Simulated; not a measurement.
# BiAgCs2Br5Cl, PBE: a self-consistent calculation at fixed positions

Program: an electronic-structure code (development build), plane waves with its own PAW datasets. The cell is a crystal's, with a point defect. It was generated, and needn't be a real material.

## Input

Lengths are in Å, energies in eV and positions fractional. Keys for the starting density, mixing and convergence are left out.

```yaml
crystal:
  lattice:
    - [0.023618, 5.46924, 5.366873]
    - [5.666073, -0.037907, 5.428398]
    - [5.705453, 5.570145, -0.077288]
  atoms:
    - { symbol: Bi, position: [0.984731, 0.994968, 0.001894] }
    - { symbol: Ag, position: [0.501608, 0.494809, 0.504708] }
    - { symbol: Cs, position: [0.235401, 0.253313, 0.260081] }
    - { symbol: Cs, position: [0.767311, 0.737297, 0.744075] }
    - { symbol: Br, position: [0.250248, 0.721169, 0.258736] }
    - { symbol: Br, position: [0.249762, 0.75434, 0.748102] }
    - { symbol: Br, position: [0.739325, 0.256979, 0.737544] }
    - { symbol: Cl, position: [0.751106, 0.233807, 0.250742] }
    - { symbol: Br, position: [0.227969, 0.252, 0.766191] }
    - { symbol: Br, position: [0.742437, 0.768499, 0.237512] }
kpoints:
  mp_grid: { grid: [3, 3, 3], shift: [0.5, 0.5, 0.5] }
magnetization:
  spin_polarized: true
scf:
  occupations: { method: methfessel_paxton, width: 0.1561 }
hamiltonian:
  pseudopotentials: { kind: paw }
  xc: pbe
total_charge: 1
basis:
  ecutwfc: 420
```

## Result

- Free energy: -46339.3410 eV per cell, -4633.9341 eV per atom (its zero depends on the PAW datasets)
- Energy extrapolated to zero smearing: -46339.3418 eV per cell
- Valence electrons: 93
- k-points at the start of the run: 14
- Spin: collinear, with every site's spin moment under 0.01 μB

Electrons near each atom are the smooth valence density's integral over a sphere (radii in Å: Bi 1.40, Ag 1.40, Cs 1.40, Br 1.40, Cl 1.28). The spheres may overlap, only waves up to 11 Å⁻¹ are summed, and the values aren't ionic charges.

| Atom | Electrons |
|---|---|
| Bi 1 | 12.62 |
| Ag 2 | 17.82 |
| Cs 3 | 6.66 |
| Cs 4 | 6.66 |
| Br 5 | 6.02 |
| Br 6 | 6.03 |
| Br 7 | 6.06 |
| Cl 8 | 6.13 |
| Br 9 | 6.04 |
| Br 10 | 6.10 |

Long-wave Fourier components of the smooth valence density, as its integral over the cell times exp(-iG·r), in electrons:

| h k l | d, Å | Re | Im |
|---|---|---|---|
| 0 0 1 | 6.490 | -5.08 | 0.08 |
| 0 1 0 | 6.430 | -5.19 | -0.59 |
| 1 1 1 | 6.367 | -3.81 | 1.24 |
| 1 0 0 | 6.332 | -3.12 | 1.62 |
| 0 1 1 | 5.674 | 26.4 | -0.35 |
| 1 0 1 | 5.537 | 27.0 | 1.00 |
| 1 1 0 | 5.435 | 26.8 | 2.79 |
| 1 1 2 | 3.985 | 24.8 | -0.99 |
| 1 -1 0 | 3.941 | 24.5 | 1.66 |
| 1 0 -1 | 3.930 | 24.5 | 0.74 |
| 0 1 -1 | 3.929 | 25.8 | 2.04 |
| 1 2 1 | 3.920 | 24.3 | 3.31 |
| 2 1 1 | 3.831 | 25.2 | 0.02 |
| 0 1 2 | 3.421 | -3.37 | 0.96 |

This state isn't known to be the ground state.
